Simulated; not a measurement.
# CuO6IBa2, r2SCAN +U: a self-consistent calculation at fixed positions

Program: an electronic-structure code (development build), plane waves with its own PAW datasets. The cell is a known structure type with other elements put in, then strained and with its atoms displaced. It was generated, and needn't be a real material.

## Input

Lengths are in Å, energies in eV and positions fractional. Keys for the starting density, mixing and convergence are left out.

```yaml
crystal:
  lattice:
    - [-0.07614, 5.658722, 0.177087]
    - [5.649316, -0.07614, 0.076796]
    - [2.727224, 2.654403, -4.255778]
  atoms:
    - { symbol: Cu, position: [0.016269, 0.005967, 0.997094] }
    - { symbol: O, position: [0.222838, 0.249709, 0.02216] }
    - { symbol: O, position: [0.253093, 0.780833, 0.998598] }
    - { symbol: O, position: [0.792692, 0.763958, 0.968277] }
    - { symbol: O, position: [0.707469, 0.255312, 0.020722] }
    - { symbol: I, position: [0.499999, 0.497161, 0.984063] }
    - { symbol: O, position: [0.277762, 0.29471, 0.471064] }
    - { symbol: O, position: [0.687446, 0.730496, 0.602492] }
    - { symbol: Ba, position: [0.749986, 0.250146, 0.496884] }
    - { symbol: Ba, position: [0.23712, 0.751793, 0.505413] }
kpoints:
  mp_grid: { grid: [4, 4, 4], shift: [0.0, 0.0, 0.0] }
magnetization:
  spin_polarized: true
scf:
  occupations: { method: fermi_dirac, width: 0.0591 }
hamiltonian:
  pseudopotentials: { kind: paw }
  xc: r2scan
  hubbard:
    projectors: all-electron-ortho-atomic
    sites:
      - { species: Cu, l: d, u_eff: 4.63 }
      - { species: O, l: p, u_eff: 3.21 }
    v: [{ species: [Cu, O], l: [d, p], v: 1.45, r_cut: 2.247 }]
basis:
  ecutwfc: 500
```

## Result

- Free energy: -29492.2037 eV per cell, -2949.2204 eV per atom (its zero depends on the PAW datasets)
- Energy extrapolated to zero smearing: -29492.2006 eV per cell
- Valence electrons: 92
- k-points at the start of the run: 36
- Spin: collinear
- Total spin moment of the cell: about 0.3 μB

Electrons near each atom are the smooth valence density's integral over a sphere (radii in Å: Cu 1.40, O 0.95, I 1.40, Ba 1.40). The spheres may overlap, only waves up to 11 Å⁻¹ are summed, and the values aren't ionic charges. The spin moments are the program's own, from other spheres that don't overlap.

| Atom | Electrons | Spin moment, μB |
|---|---|---|
| Cu 1 | 18.98 | 0.47 |
| O 2 | 5.81 | -0.01 |
| O 3 | 5.72 | 0.04 |
| O 4 | 5.71 | 0.01 |
| O 5 | 5.85 | 0.00 |
| I 6 | 16.35 | -0.02 |
| O 7 | 5.68 | -0.14 |
| O 8 | 5.99 | -0.03 |
| Ba 9 | 7.36 | 0.00 |
| Ba 10 | 7.36 | 0.00 |

Long-wave Fourier components of the smooth valence density, as its integral over the cell times exp(-iG·r), in electrons:

| h k l | d, Å | Re | Im |
|---|---|---|---|
| 1 0 0 | 4.888 | 1.89 | -2.46 |
| 0 1 0 | 4.807 | 2.97 | -0.73 |
| 0 1 1 | 4.684 | 0.08 | -0.84 |
| 1 0 1 | 4.615 | 2.03 | -2.43 |
| 0 0 1 | 4.375 | 29.1 | 3.50 |
| 1 -1 0 | 4.051 | 27.9 | -2.30 |
| 1 1 1 | 3.938 | 27.3 | -2.78 |
| 1 1 0 | 3.024 | 23.0 | -0.91 |
| 1 -1 -1 | 3.010 | 23.5 | -8.18 |
| 1 -1 1 | 2.936 | 22.0 | -0.65 |
| 1 1 2 | 2.838 | 21.6 | 3.42 |
| 2 0 1 | 2.824 | 21.0 | -2.35 |
| 0 2 1 | 2.823 | 20.4 | -0.03 |
| 1 0 -1 | 2.661 | 10.9 | 0.43 |

This state isn't known to be the ground state.
